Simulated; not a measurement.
# S2Bi4, a composed functional: a self-consistent calculation at fixed positions

Program: an electronic-structure code (development build), plane waves with its own PAW datasets. The cell is a known structure type with other elements put in, at an estimated volume. It was generated, and needn't be a real material.

## Input

Lengths are in Å, energies in eV and positions fractional. Keys for the starting density, mixing and convergence are left out.

```yaml
crystal:
  lattice:
    - [5.776262, 0.0, 0.0]
    - [0.0, 5.776262, 0.0]
    - [0.0, 0.0, 5.776262]
  atoms:
    - { symbol: S, position: [0.0, 0.0, 0.0] }
    - { symbol: S, position: [0.5, 0.5, 0.5] }
    - { symbol: Bi, position: [0.25, 0.25, 0.25] }
    - { symbol: Bi, position: [0.25, 0.75, 0.75] }
    - { symbol: Bi, position: [0.75, 0.75, 0.25] }
    - { symbol: Bi, position: [0.75, 0.25, 0.75] }
kpoints:
  mp_grid: { grid: [3, 3, 3], shift: [0.5, 0.5, 0.5] }
magnetization:
  spin_polarized: false
scf:
  occupations: { method: fermi_dirac }
  lower_state_search: "off"
hamiltonian:
  pseudopotentials: { kind: paw }
  xc: { exchange: { rpw86: 0.14, rpbe: 0.86 }, correlation: vwn5 }
basis:
  ecutwfc: 420
```

## Result

- Free energy: -51928.6056 eV per cell, -8654.7676 eV per atom (its zero depends on the PAW datasets)
- Energy extrapolated to zero smearing: -51928.5297 eV per cell
- Valence electrons: 72
- k-points at the start of the run: 4
- Spin: not polarised

Electrons near each atom are the smooth valence density's integral over a sphere (radii in Å: S 1.32, Bi 1.40). The spheres may overlap, only waves up to 11 Å⁻¹ are summed, and the values aren't ionic charges.

| Atom | Electrons |
|---|---|
| S 1 | 5.72 |
| S 2 | 5.72 |
| Bi 3 | 12.82 |
| Bi 4 | 12.82 |
| Bi 5 | 12.82 |
| Bi 6 | 12.82 |

Long-wave Fourier components of the smooth valence density, as its integral over the cell times exp(-iG·r), in electrons:

| h k l | d, Å | Re | Im |
|---|---|---|---|
| 0 1 1 | 4.084 | 7.75 | 0.00 |
| 0 1 -1 | 4.084 | 7.75 | 0.00 |
| 1 0 1 | 4.084 | 7.75 | 0.00 |
| 1 0 -1 | 4.084 | 7.75 | 0.00 |
| 1 1 0 | 4.084 | 7.75 | 0.00 |
| 1 -1 0 | 4.084 | 7.75 | 0.00 |
| 1 1 1 | 3.335 | 0.00 | 35.0 |
| 1 1 -1 | 3.335 | 0.00 | -35.0 |
| 1 -1 1 | 3.335 | 0.00 | -35.0 |
| 1 -1 -1 | 3.335 | 0.00 | 35.0 |
| 0 0 2 | 2.888 | -25.0 | 0.00 |
| 0 2 0 | 2.888 | -25.0 | 0.00 |
| 2 0 0 | 2.888 | -25.0 | 0.00 |
| 1 1 2 | 2.358 | 3.27 | 0.00 |

This state isn't known to be the ground state.
